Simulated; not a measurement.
# NH3, HSE06: a self-consistent calculation at fixed positions

Program: an electronic-structure code (development build), plane waves with its own PAW datasets. The system is an isolated atom, molecule or cluster in a periodic box.

## Input

Lengths are in Å, energies in eV and positions fractional. Keys for the starting density, mixing and convergence are left out.

```yaml
crystal:
  lattice:
    - [11.694696, 0.0, 0.0]
    - [0.0, 11.667676, 0.0]
    - [0.0, 0.0, 10.699647]
  atoms:
    - { symbol: "N", position: [0.511301172, 0.509463891, 0.47403096] }
    - { symbol: H, position: [0.433697824, 0.540079865, 0.485353256] }
    - { symbol: H, position: [0.518173886, 0.434702173, 0.52596904] }
    - { symbol: H, position: [0.566302176, 0.565297827, 0.519211555] }
kpoints:
  mp_grid: { grid: [1, 1, 1], shift: [0, 0, 0] }
magnetization:
  spin_polarized: false
scf:
  occupations: { method: fixed }
hamiltonian:
  pseudopotentials: { kind: paw }
  xc: hse06
basis:
  ecutwfc: 420
```

## Result

- Free energy: -432.6009 eV per cell, -108.1502 eV per atom (its zero depends on the PAW datasets)
- Valence electrons: 8
- k-points at the start of the run: 1
- Spin: not polarised

Electrons near each atom are the smooth valence density's integral over a sphere (radii in Å: N 1.02, H 0.66). The spheres may overlap, only waves up to 11 Å⁻¹ are summed, and the values aren't ionic charges.

| Atom | Electrons |
|---|---|
| N 1 | 5.45 |
| H 2 | 1.03 |
| H 3 | 0.93 |
| H 4 | 0.93 |

Long-wave Fourier components of the smooth valence density, as its integral over the cell times exp(-iG·r), in electrons:

| h k l | d, Å | Re | Im |
|---|---|---|---|
| 1 0 0 | 11.695 | -7.62 | 0.49 |
| 0 1 0 | 11.668 | -7.61 | 0.51 |
| 0 0 1 | 10.700 | -7.58 | -0.77 |
| 1 1 0 | 8.260 | 7.22 | -0.91 |
| 1 -1 0 | 8.260 | 7.29 | 0.01 |
| 1 0 1 | 7.894 | 7.24 | 0.28 |
| 1 0 -1 | 7.894 | 7.21 | -1.20 |
| 0 1 1 | 7.886 | 7.29 | 0.27 |
| 0 1 -1 | 7.886 | 7.15 | -1.24 |
| 1 1 1 | 6.538 | -6.93 | 0.13 |
| 1 1 -1 | 6.538 | -6.77 | 1.60 |
| 1 -1 1 | 6.538 | -6.86 | -0.73 |
| 1 -1 -1 | 6.538 | -6.97 | 0.70 |
| 2 0 0 | 5.847 | 6.60 | -0.88 |

This state isn't known to be the ground state.
